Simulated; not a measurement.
# HgRu, r2SCAN: a self-consistent calculation at fixed positions

Program: an electronic-structure code (development build), plane waves with its own PAW datasets. The cell is a known structure type with other elements put in, at an estimated volume. It was generated, and needn't be a real material.

## Input

Lengths are in Å, energies in eV and positions fractional. Keys for the starting density, mixing and convergence are left out.

```yaml
crystal:
  lattice:
    - [0.0, 2.697927, 2.697927]
    - [2.697927, 0.0, 2.697927]
    - [2.697927, 2.697927, 0.0]
  atoms:
    - { symbol: Hg, position: [0.0, 0.0, 0.0] }
    - { symbol: Ru, position: [0.25, 0.25, 0.25] }
kpoints:
  mp_grid: { grid: [6, 6, 6], shift: [0.0, 0.0, 0.0] }
magnetization:
  spin_polarized: false
scf:
  occupations: { method: fermi_dirac, width: 0.0464 }
  lower_state_search: "off"
hamiltonian:
  pseudopotentials: { kind: paw }
  xc: r2scan
basis:
  ecutwfc: 500
```

## Result

- Free energy: -19713.0392 eV per cell, -9856.5196 eV per atom (its zero depends on the PAW datasets)
- Energy extrapolated to zero smearing: -19713.0186 eV per cell
- Valence electrons: 36
- k-points at the start of the run: 16
- Spin: not polarised

Electrons near each atom are the smooth valence density's integral over a sphere (radii in Å: Hg 1.40, Ru 1.40). The spheres may overlap, only waves up to 11 Å⁻¹ are summed, and the values aren't ionic charges.

| Atom | Electrons |
|---|---|
| Hg 1 | 19.37 |
| Ru 2 | 15.68 |

Long-wave Fourier components of the smooth valence density, as its integral over the cell times exp(-iG·r), in electrons:

| h k l | d, Å | Re | Im |
|---|---|---|---|
| 0 0 1 | 3.115 | 12.8 | -10.0 |
| 0 1 0 | 3.115 | 12.8 | -10.0 |
| 1 0 0 | 3.115 | 12.8 | -10.0 |
| 1 1 1 | 3.115 | 12.8 | 10.0 |
| 0 1 1 | 2.698 | 2.56 | 0.00 |
| 1 0 1 | 2.698 | 2.56 | 0.00 |
| 1 1 0 | 2.698 | 2.56 | 0.00 |
| 0 1 -1 | 1.908 | 12.5 | 0.00 |
| 1 0 -1 | 1.908 | 12.5 | 0.00 |
| 1 1 2 | 1.908 | 12.5 | 0.00 |
| 1 2 1 | 1.908 | 12.5 | 0.00 |
| 1 -1 0 | 1.908 | 12.5 | 0.00 |
| 2 1 1 | 1.908 | 12.5 | 0.00 |
| 0 1 2 | 1.627 | 5.18 | 3.84 |

This state isn't known to be the ground state.
